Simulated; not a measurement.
# IrK2F6, PBE +U: a self-consistent calculation at fixed positions

Program: an electronic-structure code (development build), plane waves with its own PAW datasets. The cell is a known structure type with other elements put in, at an estimated volume. It was generated, and needn't be a real material.

## Input

Lengths are in Å, energies in eV and positions fractional. Keys for the starting density, mixing and convergence are left out.

```yaml
crystal:
  lattice:
    - [0.0, 4.14027565, 4.14027565]
    - [4.14027565, 0.0, 4.14027565]
    - [4.14027565, 4.14027565, 0.0]
  atoms:
    - { symbol: Ir, position: [0.0, 0.0, 0.0], spin: 5.0 }
    - { symbol: K, position: [0.25, 0.25, 0.25] }
    - { symbol: K, position: [0.75, 0.75, 0.75] }
    - { symbol: F, position: [0.767702508, 0.232297492, 0.232297492] }
    - { symbol: F, position: [0.232297492, 0.767702508, 0.767702508] }
    - { symbol: F, position: [0.232297492, 0.767702508, 0.232297492] }
    - { symbol: F, position: [0.767702508, 0.232297492, 0.767702508] }
    - { symbol: F, position: [0.232297492, 0.232297492, 0.767702508] }
    - { symbol: F, position: [0.767702508, 0.767702508, 0.232297492] }
kpoints:
  mp_grid: { grid: [4, 4, 4], shift: [0.0, 0.0, 0.0] }
magnetization:
  spin_polarized: true
scf:
  occupations: { method: fermi_dirac, width: 0.022 }
hamiltonian:
  pseudopotentials: { kind: paw }
  xc: pbe
  hubbard:
    projectors: all-electron-ortho-atomic
    sites: [{ species: Ir, l: d, u_eff: 1.75 }]
basis:
  ecutwfc: 420
```

## Result

- Free energy: -19862.8087 eV per cell, -2206.9787 eV per atom (its zero depends on the PAW datasets)
- Energy extrapolated to zero smearing: -19862.8087 eV per cell
- Valence electrons: 77
- k-points at the start of the run: 36 (the crystal's symmetry wasn't imposed)
- Spin: collinear
- Total spin moment of the cell: about 1.0 μB

Electrons near each atom are the smooth valence density's integral over a sphere (radii in Å: Ir 1.40, K 1.40, F 0.96). The spheres may overlap, only waves up to 11 Å⁻¹ are summed, and the values aren't ionic charges. The spin moments are the program's own, from other spheres that don't overlap.

| Atom | Electrons | Spin moment, μB |
|---|---|---|
| Ir 1 | 16.76 | 0.49 |
| K 2 | 7.81 | 0.00 |
| K 3 | 7.81 | 0.00 |
| F 4 | 6.73 | 0.04 |
| F 5 | 6.73 | 0.04 |
| F 6 | 6.73 | 0.04 |
| F 7 | 6.73 | 0.04 |
| F 8 | 6.73 | 0.04 |
| F 9 | 6.73 | 0.04 |

Eigenvalues of the Hubbard occupation matrices (spin up; spin down):

- Ir 1 5d: 0.39 0.39 0.99 0.99 0.99; 0.30 0.38 0.38 0.99 0.99

Long-wave Fourier components of the smooth valence density, as the integral over the cell of the density times exp(-iG·r), in electrons:

| h k l | d, Å | Re | Im |
|---|---|---|---|
| 0 0 1 | 4.781 | 17.4 | 0.00 |
| 0 1 0 | 4.781 | 17.4 | 0.00 |
| 1 0 0 | 4.781 | 17.4 | 0.00 |
| 1 1 1 | 4.781 | 17.4 | 0.00 |
| 0 1 1 | 4.140 | 12.3 | 0.00 |
| 1 0 1 | 4.140 | 12.3 | 0.00 |
| 1 1 0 | 4.140 | 12.3 | 0.00 |
| 1 2 1 | 2.928 | 9.17 | 0.00 |
| 2 1 1 | 2.928 | 9.04 | 0.00 |
| 0 1 -1 | 2.928 | 9.17 | 0.00 |
| 1 0 -1 | 2.928 | 9.04 | 0.00 |
| 1 1 2 | 2.928 | 9.04 | 0.00 |
| 1 -1 0 | 2.928 | 9.17 | 0.00 |
| 0 1 2 | 2.497 | 6.91 | 0.00 |

This state isn't known to be the ground state.
